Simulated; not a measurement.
# Sn2Al2Be3, PBEsol: a self-consistent calculation at fixed positions

Program: an electronic-structure code (development build), plane waves with its own PAW datasets. The cell is a known structure type with other elements put in, at an estimated volume. It was generated, and needn't be a real material.

## Input

Lengths are in Å, energies in eV and positions fractional. Keys for the starting density, mixing and convergence are left out.

```yaml
crystal:
  lattice:
    - [0.0, 0.0, 4.17144]
    - [3.76729, 0.0, 0.0]
    - [1.883645, 8.350896, -2.08572]
  atoms:
    - { symbol: Sn, position: [0.3584, 0.6416, 0.7168] }
    - { symbol: Sn, position: [0.6416, 0.3584, 0.2832] }
    - { symbol: Al, position: [0.4351, 0.0649, 0.8702] }
    - { symbol: Al, position: [0.5649, 0.9351, 0.1298] }
    - { symbol: Be, position: [0.0, 0.5, 0.0] }
    - { symbol: Be, position: [0.1832, 0.8168, 0.3664] }
    - { symbol: Be, position: [0.8168, 0.1832, 0.6336] }
kpoints:
  mp_grid: { grid: [5, 5, 2], shift: [0.5, 0.0, 0.5] }
magnetization:
  spin_polarized: false
scf:
  occupations: { method: fermi_dirac }
  lower_state_search: "off"
hamiltonian:
  pseudopotentials: { kind: paw }
  xc: pbesol
basis:
  ecutwfc: 420
```

## Result

- Free energy: -13210.7088 eV per cell, -1887.2441 eV per atom (its zero depends on the PAW datasets)
- Energy extrapolated to zero smearing: -13210.6707 eV per cell
- Valence electrons: 40
- k-points at the start of the run: 25
- Spin: not polarised

Electrons near each atom are the smooth valence density's integral over a sphere (radii in Å: Sn 1.40, Al 1.40, Be 1.31). The spheres may overlap, only waves up to 11 Å⁻¹ are summed, and the values aren't ionic charges.

| Atom | Electrons |
|---|---|
| Sn 1 | 12.62 |
| Sn 2 | 12.62 |
| Al 3 | 2.75 |
| Al 4 | 2.75 |
| Be 5 | 1.24 |
| Be 6 | 1.29 |
| Be 7 | 1.29 |

Long-wave Fourier components of the smooth valence density, as its integral over the cell times exp(-iG·r), in electrons:

| h k l | d, Å | Re | Im |
|---|---|---|---|
| 0 0 1 | 8.351 | -2.54 | 0.00 |
| 0 0 2 | 4.175 | -18.2 | 0.00 |
| 1 0 0 | 4.047 | -13.4 | 0.00 |
| 1 0 -1 | 4.047 | -13.4 | 0.00 |
| 0 1 0 | 3.675 | -10.3 | 0.00 |
| 0 1 1 | 3.675 | -10.2 | 0.00 |
| 1 0 1 | 3.338 | 14.8 | 0.00 |
| 1 0 -2 | 3.338 | 14.8 | 0.00 |
| 0 1 2 | 3.120 | 14.0 | 0.00 |
| 0 1 -1 | 3.120 | 14.0 | 0.00 |
| 1 1 0 | 2.796 | 14.9 | 0.00 |
| 1 -1 -1 | 2.796 | 14.8 | 0.00 |
| 0 0 3 | 2.784 | 9.24 | 0.00 |
| 1 1 1 | 2.651 | -3.88 | 0.00 |

This state isn't known to be the ground state.
